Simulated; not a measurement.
# O6CaBa2W, a composed functional: a self-consistent calculation at fixed positions

Program: an electronic-structure code (development build), plane waves with its own PAW datasets. The cell matches entry 1529016 of the Crystallography Open Database, at 0.977 times its volume per atom.

## Input

Lengths are in Å, energies in eV and positions fractional. Keys for the starting density, mixing and convergence are left out.

```yaml
crystal:
  lattice:
    - [0.0, 5.88453, 0.0]
    - [5.88453, 0.0, 0.0]
    - [2.942265, 2.942265, -4.166307]
  atoms:
    - { symbol: O, position: [0.275, 0.211, 0.0] }
    - { symbol: O, position: [0.211, 0.725, 0.0] }
    - { symbol: O, position: [0.725, 0.789, 0.0] }
    - { symbol: O, position: [0.789, 0.275, 0.0] }
    - { symbol: Ca, position: [0.5, 0.5, 0.0] }
    - { symbol: Ba, position: [0.75, 0.25, 0.5] }
    - { symbol: Ba, position: [0.25, 0.75, 0.5] }
    - { symbol: W, position: [0.0, 0.0, 0.0] }
    - { symbol: O, position: [0.223, 0.223, 0.554] }
    - { symbol: O, position: [0.777, 0.777, 0.446] }
kpoints:
  mp_grid: { grid: [4, 4, 4], shift: [0.0, 0.0, 0.5] }
magnetization:
  spin_polarized: false
scf:
  occupations: { method: fermi_dirac, width: 0.0689 }
  lower_state_search: "off"
hamiltonian:
  pseudopotentials: { kind: paw }
  xc: { exchange: { rpw86: 0.59, rpbe: 0.41 }, correlation: pbe }
basis:
  ecutwfc: 420
```

## Result

- Free energy: -27677.8602 eV per cell, -2767.7860 eV per atom (its zero depends on the PAW datasets)
- Energy extrapolated to zero smearing: -27677.8602 eV per cell
- Valence electrons: 80
- k-points at the start of the run: 12
- Spin: not polarised

Electrons near each atom are the smooth valence density's integral over a sphere (radii in Å: O 0.95, Ca 1.40, Ba 1.40, W 1.40). The spheres may overlap, only waves up to 11 Å⁻¹ are summed, and the values aren't ionic charges.

| Atom | Electrons |
|---|---|
| O 1 | 5.71 |
| O 2 | 5.71 |
| O 3 | 5.71 |
| O 4 | 5.71 |
| Ca 5 | 9.03 |
| Ba 6 | 7.39 |
| Ba 7 | 7.39 |
| W 8 | 13.15 |
| O 9 | 5.78 |
| O 10 | 5.78 |

Long-wave Fourier components of the smooth valence density, as the integral over the cell of the density times exp(-iG·r), in electrons:

| h k l | d, Å | Re | Im |
|---|---|---|---|
| 0 1 0 | 4.807 | 5.40 | 0.00 |
| 0 1 1 | 4.807 | 5.40 | 0.00 |
| 1 0 0 | 4.807 | 5.40 | 0.00 |
| 1 0 1 | 4.807 | 5.40 | 0.00 |
| 0 0 1 | 4.166 | 16.9 | 0.00 |
| 1 1 1 | 4.161 | 15.3 | 0.00 |
| 1 -1 0 | 4.161 | 15.3 | 0.00 |
| 1 1 0 | 2.944 | 10.0 | 0.00 |
| 1 1 2 | 2.944 | 10.0 | 0.00 |
| 1 -1 1 | 2.944 | 10.0 | 0.00 |
| 1 -1 -1 | 2.944 | 10.0 | 0.00 |
| 0 2 1 | 2.942 | 11.7 | 0.00 |
| 2 0 1 | 2.942 | 11.7 | 0.00 |
| 0 1 2 | 2.512 | -2.38 | 0.00 |

This state isn't known to be the ground state.
